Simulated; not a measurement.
# Ta2O5, a composed functional: a self-consistent calculation at fixed positions

Program: an electronic-structure code (development build), plane waves with its own PAW datasets. The cell is strained, with displaced atoms. It was generated, and needn't be a real material.

## Input

Lengths are in Å, energies in eV and positions fractional. Keys for the starting density, mixing and convergence are left out.

```yaml
crystal:
  lattice:
    - [2.50550061, 2.32470575, -0.00605165]
    - [2.55595274, -2.38080638, 0.01258456]
    - [1.76397526, 0.00242394, -5.60574738]
  atoms:
    - { symbol: Ta, position: [0.19083877, 0.18910385, 0.7441274] }
    - { symbol: Ta, position: [0.74762405, 0.78254374, 0.27786442] }
    - { symbol: O, position: [0.35347729, 0.01394448, 0.05717178] }
    - { symbol: O, position: [0.96283284, 0.64743857, 0.91630705] }
    - { symbol: O, position: [0.78130191, 0.3938487, 0.67756241] }
    - { symbol: O, position: [0.59516645, 0.24099679, 0.32103411] }
    - { symbol: O, position: [0.19253714, 0.7842164, 0.50913187] }
kpoints:
  mp_grid: { grid: [4, 4, 2], shift: [0, 0, 0] }
magnetization:
  spin_polarized: false
scf:
  occupations: { method: fermi_dirac }
hamiltonian:
  pseudopotentials: { kind: paw }
  xc:
    exchange: pbe
    correlation: pbe
    exx: { coeff: 0.243, omega: 0.269 }
basis:
  ecutwfc: 420
```

## Result

The hybrid ran on the mesh above. Its free energy and density were then corrected to a 5×5×3 mesh, by adding the change that a PBE run showed between the two meshes.

- Free energy: -22700.9597 eV per cell, -3242.9942 eV per atom (its zero depends on the PAW datasets)
- Valence electrons: 56
- k-points at the start of the run: 20
- Spin: not polarised

Electrons near each atom are the smooth valence density's integral over a sphere (radii in Å: Ta 1.40, O 0.95). The spheres may overlap, only waves up to 11 Å⁻¹ are summed, and the values aren't ionic charges.

| Atom | Electrons |
|---|---|
| Ta 1 | 12.52 |
| Ta 2 | 12.06 |
| O 3 | 5.84 |
| O 4 | 5.83 |
| O 5 | 6.18 |
| O 6 | 6.09 |
| O 7 | 5.89 |

Long-wave Fourier components of the smooth valence density, as its integral over the cell times exp(-iG·r), in electrons:

| h k l | d, Å | Re | Im |
|---|---|---|---|
| 0 0 1 | 5.608 | -2.38 | 1.32 |
| 0 1 0 | 3.409 | 3.64 | 0.71 |
| 1 0 0 | 3.331 | 2.90 | 0.61 |
| 0 1 1 | 3.222 | 11.1 | -4.71 |
| 1 0 1 | 3.175 | 10.4 | 7.98 |
| 0 0 2 | 2.804 | -7.07 | 1.98 |
| 0 1 -1 | 2.679 | -5.22 | 5.65 |
| 1 0 -1 | 2.630 | -6.83 | -10.9 |
| 1 1 1 | 2.507 | -1.49 | -0.46 |
| 0 1 2 | 2.424 | -1.97 | 7.28 |
| 1 1 0 | 2.414 | -6.15 | -2.42 |
| 1 0 2 | 2.412 | -2.67 | -7.96 |
| 1 -1 0 | 2.352 | -2.62 | -13.1 |
| 1 1 2 | 2.180 | -3.74 | -0.38 |

This state isn't known to be the ground state.
